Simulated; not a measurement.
# Ag3SI, r2SCAN: a self-consistent calculation at fixed positions

Program: an electronic-structure code (development build), plane waves with its own PAW datasets. The cell is strained, with displaced atoms. It was generated, and needn't be a real material.

## Input

Lengths are in Å, energies in eV and positions fractional. Keys for the starting density, mixing and convergence are left out.

```yaml
crystal:
  lattice:
    - [4.737824, -0.027019, 0.015432]
    - [-0.027019, 4.759308, -0.02983]
    - [0.015432, -0.02983, 4.845275]
  atoms:
    - { symbol: Ag, position: [0.541456, 0.862228, 0.025965] }
    - { symbol: Ag, position: [0.012995, 0.553461, 0.934191] }
    - { symbol: Ag, position: [0.902024, 0.982268, 0.518683] }
    - { symbol: S, position: [0.063609, 0.039645, 0.067118] }
    - { symbol: I, position: [0.495523, 0.510259, 0.487106] }
kpoints:
  mp_grid: { grid: [4, 4, 4], shift: [0.5, 0.5, 0.0] }
magnetization:
  spin_polarized: false
scf:
  occupations: { method: fermi_dirac, width: 0.082 }
  lower_state_search: "off"
hamiltonian:
  pseudopotentials: { kind: paw }
  xc: r2scan
basis:
  ecutwfc: 500
```

## Result

- Free energy: -31246.0755 eV per cell, -6249.2151 eV per atom (its zero depends on the PAW datasets)
- Energy extrapolated to zero smearing: -31246.0755 eV per cell
- Valence electrons: 80
- k-points at the start of the run: 32
- Spin: not polarised

Electrons near each atom are the smooth valence density's integral over a sphere (radii in Å: Ag 1.40, S 1.32, I 1.40). The spheres may overlap, only waves up to 11 Å⁻¹ are summed, and the values aren't ionic charges.

| Atom | Electrons |
|---|---|
| Ag 1 | 18.13 |
| Ag 2 | 18.10 |
| Ag 3 | 18.08 |
| S 4 | 5.55 |
| I 5 | 15.12 |

Long-wave Fourier components of the smooth valence density, as the integral over the cell of the density times exp(-iG·r), in electrons:

| h k l | d, Å | Re | Im |
|---|---|---|---|
| 0 0 1 | 4.845 | 4.99 | 2.79 |
| 0 1 0 | 4.759 | 1.85 | 18.9 |
| 1 0 0 | 4.737 | 3.97 | 9.90 |
| 0 1 -1 | 3.416 | -2.13 | 17.0 |
| 1 0 1 | 3.398 | 1.68 | 2.43 |
| 1 -1 0 | 3.377 | 7.05 | 16.0 |
| 1 0 -1 | 3.377 | 2.49 | -14.8 |
| 0 1 1 | 3.374 | -3.29 | 6.07 |
| 1 1 0 | 3.339 | 0.05 | 4.52 |
| 1 -1 1 | 2.788 | -31.2 | -3.31 |
| 1 1 -1 | 2.755 | -31.5 | -7.74 |
| 1 -1 -1 | 2.753 | -35.3 | 5.18 |
| 1 1 1 | 2.744 | -40.4 | -14.1 |
| 0 0 2 | 2.422 | 36.6 | 2.07 |

This state isn't known to be the ground state.
